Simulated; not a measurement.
# Pt4Si4Gd2, r2SCAN: a self-consistent calculation at fixed positions

Program: an electronic-structure code (development build), plane waves with its own PAW datasets. The cell is strained, with displaced atoms. It was generated, and needn't be a real material.

## Input

Lengths are in Å, energies in eV and positions fractional. Keys for the starting density, mixing and convergence are left out.

```yaml
crystal:
  lattice:
    - [4.140245, 0.002308, 0.006947]
    - [0.002308, 4.141503, 0.000156]
    - [0.016298, 0.000367, 9.742782]
  atoms:
    - { symbol: Pt, position: [0.000609, 0.997822, 0.018548] }
    - { symbol: Pt, position: [0.498986, 0.483244, 0.987644] }
    - { symbol: Si, position: [0.987962, 0.965069, 0.493875] }
    - { symbol: Si, position: [0.501411, 0.516332, 0.503767] }
    - { symbol: Pt, position: [0.033432, 0.490876, 0.39837] }
    - { symbol: Pt, position: [0.481751, 0.997046, 0.622923] }
    - { symbol: Si, position: [0.027394, 0.522496, 0.116342] }
    - { symbol: Si, position: [0.52076, 0.020174, 0.869966] }
    - { symbol: Gd, position: [0.957595, 0.495548, 0.739452], spin: 7.0 }
    - { symbol: Gd, position: [0.512503, 0.997876, 0.252032], spin: -7.0 }
kpoints:
  mp_grid: { grid: [4, 4, 2], shift: [0.5, 0.0, 0.0] }
magnetization:
  spin_polarized: true
scf:
  occupations: { method: fermi_dirac }
hamiltonian:
  pseudopotentials: { kind: paw }
  xc: r2scan
basis:
  ecutwfc: 500
```

## Result

- Free energy: -71405.6513 eV per cell, -7140.5651 eV per atom (its zero depends on the PAW datasets)
- Energy extrapolated to zero smearing: -71405.5774 eV per cell
- Valence electrons: 124
- k-points at the start of the run: 16
- Spin: collinear
- Total spin moment of the cell: about -0.1 μB

Electrons near each atom are the smooth valence density's integral over a sphere (radii in Å: Pt 1.40, Si 1.40, Gd 1.40). The spheres may overlap, only waves up to 11 Å⁻¹ are summed, and the values aren't ionic charges. The spin moments are the program's own, from other spheres that don't overlap.

| Atom | Electrons | Spin moment, μB |
|---|---|---|
| Pt 1 | 17.44 | 0.00 |
| Pt 2 | 17.43 | 0.00 |
| Si 3 | 4.21 | 0.00 |
| Si 4 | 4.24 | 0.00 |
| Pt 5 | 17.65 | 0.00 |
| Pt 6 | 17.53 | -0.01 |
| Si 7 | 4.15 | 0.01 |
| Si 8 | 4.00 | -0.01 |
| Gd 9 | 15.73 | 7.05 |
| Gd 10 | 15.69 | -7.07 |

Long-wave Fourier components of the smooth valence density, as the integral over the cell of the density times exp(-iG·r), in electrons:

| h k l | d, Å | Re | Im |
|---|---|---|---|
| 0 0 1 | 9.743 | 4.70 | 1.22 |
| 0 0 2 | 4.871 | 10.4 | -3.20 |
| 0 1 0 | 4.141 | 0.04 | -1.27 |
| 1 0 0 | 4.140 | -0.64 | -0.03 |
| 1 0 1 | 3.815 | -4.83 | 5.07 |
| 0 1 1 | 3.812 | 2.14 | -9.33 |
| 0 1 -1 | 3.811 | 1.37 | 6.72 |
| 1 0 -1 | 3.806 | 1.73 | 0.31 |
| 0 0 3 | 3.248 | 32.3 | -3.85 |
| 1 0 2 | 3.160 | 4.37 | 9.14 |
| 0 1 2 | 3.155 | -2.12 | -23.0 |
| 0 1 -2 | 3.155 | -4.80 | 21.8 |
| 1 0 -2 | 3.150 | 2.46 | -18.1 |
| 1 1 0 | 2.930 | -19.5 | 0.08 |

This state isn't known to be the ground state.
